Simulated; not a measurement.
# BaSm2NiO4, r2SCAN: a self-consistent calculation at fixed positions

Program: an electronic-structure code (development build), plane waves with its own PAW datasets. The cell is a crystal's, with a point defect. It was generated, and needn't be a real material.

## Input

Lengths are in Å, energies in eV and positions fractional. Keys for the starting density, mixing and convergence are left out.

```yaml
crystal:
  lattice:
    - [-0.002917, 5.777146, -0.000168]
    - [3.751637, -0.00189, 0.00306]
    - [1.869713, 2.887793, -5.691749]
  atoms:
    - { symbol: Ba, position: [0.017663, 0.048914, 0.989121] }
    - { symbol: Sm, position: [0.66818, 0.216475, 0.627795] }
    - { symbol: Sm, position: [0.281563, 0.78293, 0.372324] }
    - { symbol: Ni, position: [0.509717, 0.513372, 0.987002] }
    - { symbol: O, position: [0.158948, 0.362651, 0.280245] }
    - { symbol: O, position: [0.596703, 0.310281, 0.272018] }
    - { symbol: O, position: [0.368105, 0.701423, 0.739643] }
    - { symbol: O, position: [0.502147, 0.995201, 0.986607] }
kpoints:
  mp_grid: { grid: [4, 5, 3], shift: [0.5, 0.0, 0.5] }
magnetization:
  spin_polarized: false
scf:
  occupations: { method: fermi_dirac }
  lower_state_search: standard
hamiltonian:
  pseudopotentials: { kind: paw }
  xc: r2scan
basis:
  ecutwfc: 500
```

## Result

- Free energy: -30598.1342 eV per cell, -3824.7668 eV per atom (its zero depends on the PAW datasets)
- Energy extrapolated to zero smearing: -30597.9534 eV per cell
- Valence electrons: 84
- k-points at the start of the run: 30
- Spin: not polarised

Electrons near each atom are the smooth valence density's integral over a sphere (radii in Å: Ba 1.40, Sm 1.40, Ni 1.38, O 0.95). The spheres may overlap, only waves up to 11 Å⁻¹ are summed, and the values aren't ionic charges.

| Atom | Electrons |
|---|---|
| Ba 1 | 7.41 |
| Sm 2 | 13.99 |
| Sm 3 | 14.02 |
| Ni 4 | 18.42 |
| O 5 | 5.77 |
| O 6 | 5.65 |
| O 7 | 5.68 |
| O 8 | 5.91 |

Long-wave Fourier components of the smooth valence density, as its integral over the cell times exp(-iG·r), in electrons:

| h k l | d, Å | Re | Im |
|---|---|---|---|
| 0 0 1 | 5.693 | 8.76 | -3.18 |
| 1 0 1 | 5.152 | -22.8 | -4.13 |
| 1 0 0 | 5.152 | -29.1 | -6.54 |
| 0 1 0 | 3.565 | -7.80 | -3.68 |
| 0 1 1 | 3.562 | -6.24 | 4.10 |
| 1 0 2 | 3.172 | 7.34 | 5.34 |
| 1 0 -1 | 3.172 | 0.08 | 7.01 |
| 1 -1 0 | 3.148 | -7.11 | 2.32 |
| 1 1 1 | 3.145 | 0.42 | -0.94 |
| 2 0 1 | 2.889 | 24.3 | 5.24 |
| 0 0 2 | 2.847 | 7.13 | 5.73 |
| 1 -1 1 | 2.756 | 20.4 | 1.12 |
| 1 1 0 | 2.754 | 27.8 | 0.03 |
| 1 -1 -1 | 2.753 | 24.6 | 3.41 |

This state isn't known to be the ground state.
